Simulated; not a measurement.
# Cd4Mg4, r2SCAN: a self-consistent calculation at fixed positions

Program: an electronic-structure code (development build), plane waves with its own PAW datasets. The cell is a known structure type with other elements put in, at an estimated volume, with no exact symmetry. It was generated, and needn't be a real material.

## Input

Lengths are in Å, energies in eV and positions fractional. Keys for the starting density, mixing and convergence are left out.

```yaml
crystal:
  lattice:
    - [5.0970202, 3.29522298, 0.00801056]
    - [-5.09676112, 3.29482286, -0.0034321]
    - [0.00603193, 0.00374319, 5.38578639]
  atoms:
    - { symbol: Cd, position: [0.6262, 0.367244, 0.199607] }
    - { symbol: Cd, position: [0.122949, 0.866496, 0.186525] }
    - { symbol: Cd, position: [0.870888, 0.110947, 0.830539] }
    - { symbol: Cd, position: [0.372193, 0.623829, 0.835965] }
    - { symbol: Mg, position: [0.341266, 0.109387, 0.681235] }
    - { symbol: Mg, position: [0.860258, 0.638922, 0.695952] }
    - { symbol: Mg, position: [0.116029, 0.376414, 0.32156] }
    - { symbol: Mg, position: [0.614848, 0.86271, 0.302601] }
kpoints:
  mp_grid: { grid: [3, 3, 4], shift: [0.5, 0.0, 0.0] }
magnetization:
  spin_polarized: false
scf:
  occupations: { method: methfessel_paxton, width: 0.0138 }
  lower_state_search: "off"
hamiltonian:
  pseudopotentials: { kind: paw }
  xc: r2scan
basis:
  ecutwfc: 500
```

## Result

- Free energy: -40778.9225 eV per cell, -5097.3653 eV per atom (its zero depends on the PAW datasets)
- Energy extrapolated to zero smearing: -40778.9225 eV per cell
- Valence electrons: 120
- k-points at the start of the run: 19
- Spin: not polarised

Electrons near each atom are the smooth valence density's integral over a sphere (radii in Å: Cd 1.40, Mg 1.40). The spheres may overlap, only waves up to 11 Å⁻¹ are summed, and the values aren't ionic charges.

| Atom | Electrons |
|---|---|
| Cd 1 | 18.74 |
| Cd 2 | 18.76 |
| Cd 3 | 18.74 |
| Cd 4 | 18.75 |
| Mg 5 | 8.79 |
| Mg 6 | 8.80 |
| Mg 7 | 8.79 |
| Mg 8 | 8.81 |

Long-wave Fourier components of the smooth valence density, as the integral over the cell of the density times exp(-iG·r), in electrons:

| h k l | d, Å | Re | Im |
|---|---|---|---|
| 1 0 0 | 5.535 | 0.94 | -0.31 |
| 0 1 0 | 5.534 | 1.49 | 2.78 |
| 0 0 1 | 5.386 | 16.5 | -2.40 |
| 1 -1 0 | 5.097 | 1.31 | 0.18 |
| 1 0 1 | 3.864 | 0.80 | 1.68 |
| 0 1 -1 | 3.860 | 2.17 | -0.03 |
| 0 1 1 | 3.860 | -0.60 | 4.47 |
| 1 0 -1 | 3.855 | -0.71 | -1.10 |
| 1 -1 1 | 3.706 | -27.4 | 9.03 |
| 1 -1 -1 | 3.698 | 25.8 | -0.10 |
| 1 1 0 | 3.295 | 28.2 | -0.14 |
| 2 -1 0 | 3.020 | 0.38 | 0.23 |
| 1 -2 0 | 3.020 | 1.42 | -1.02 |
| 1 1 1 | 2.812 | 32.4 | 1.07 |

This state isn't known to be the ground state.
